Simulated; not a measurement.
# Sr2F2Ag2Pt2, PBE: a self-consistent calculation at fixed positions

Program: an electronic-structure code (development build), plane waves with its own PAW datasets. The cell is a known structure type with other elements put in, at an estimated volume. It was generated, and needn't be a real material.

## Input

Lengths are in Å, energies in eV and positions fractional. Keys for the starting density, mixing and convergence are left out.

```yaml
crystal:
  lattice:
    - [4.139947, 0.0, 0.0]
    - [0.0, 4.139947, 0.0]
    - [0.0, 0.0, 9.253696]
  atoms:
    - { symbol: Sr, position: [0.25, 0.25, 0.3424] }
    - { symbol: Sr, position: [0.75, 0.75, 0.6576] }
    - { symbol: F, position: [0.25, 0.75, 0.5] }
    - { symbol: F, position: [0.75, 0.25, 0.5] }
    - { symbol: Ag, position: [0.25, 0.75, 0.0] }
    - { symbol: Ag, position: [0.75, 0.25, 0.0] }
    - { symbol: Pt, position: [0.75, 0.75, 0.1642] }
    - { symbol: Pt, position: [0.25, 0.25, 0.8358] }
kpoints:
  mp_grid: { grid: [4, 4, 2], shift: [0.5, 0.5, 0.0] }
magnetization:
  spin_polarized: false
scf:
  occupations: { method: gaussian, width: 0.0794 }
  lower_state_search: "off"
hamiltonian:
  pseudopotentials: { kind: paw }
  xc: pbe
basis:
  ecutwfc: 420
```

## Result

- Free energy: -48937.6601 eV per cell, -6117.2075 eV per atom (its zero depends on the PAW datasets)
- Energy extrapolated to zero smearing: -48937.6601 eV per cell
- Valence electrons: 108
- k-points at the start of the run: 6
- Spin: not polarised

Electrons near each atom are the smooth valence density's integral over a sphere (radii in Å: Sr 1.40, F 0.96, Ag 1.40, Pt 1.40). The spheres may overlap, only waves up to 11 Å⁻¹ are summed, and the values aren't ionic charges.

| Atom | Electrons |
|---|---|
| Sr 1 | 8.02 |
| Sr 2 | 8.02 |
| F 3 | 6.71 |
| F 4 | 6.71 |
| Ag 5 | 18.34 |
| Ag 6 | 18.34 |
| Pt 7 | 17.10 |
| Pt 8 | 17.10 |

Long-wave Fourier components of the smooth valence density, as its integral over the cell times exp(-iG·r), in electrons:

| h k l | d, Å | Re | Im |
|---|---|---|---|
| 0 0 1 | 9.254 | 30.2 | 0.00 |
| 0 0 2 | 4.627 | 25.2 | 0.00 |
| 0 1 1 | 3.779 | 12.6 | 0.00 |
| 0 1 -1 | 3.779 | -12.6 | 0.00 |
| 1 0 1 | 3.779 | 12.6 | 0.00 |
| 1 0 -1 | 3.779 | -12.6 | 0.00 |
| 0 1 2 | 3.085 | 28.5 | 0.00 |
| 0 1 -2 | 3.085 | -28.5 | 0.00 |
| 1 0 2 | 3.085 | 28.5 | 0.00 |
| 1 0 -2 | 3.085 | -28.5 | 0.00 |
| 0 0 3 | 3.085 | 1.53 | 0.00 |
| 1 1 0 | 2.927 | 5.38 | 0.00 |
| 1 -1 0 | 2.927 | -5.38 | 0.00 |
| 1 1 1 | 2.791 | 7.48 | 0.00 |

This state isn't known to be the ground state.
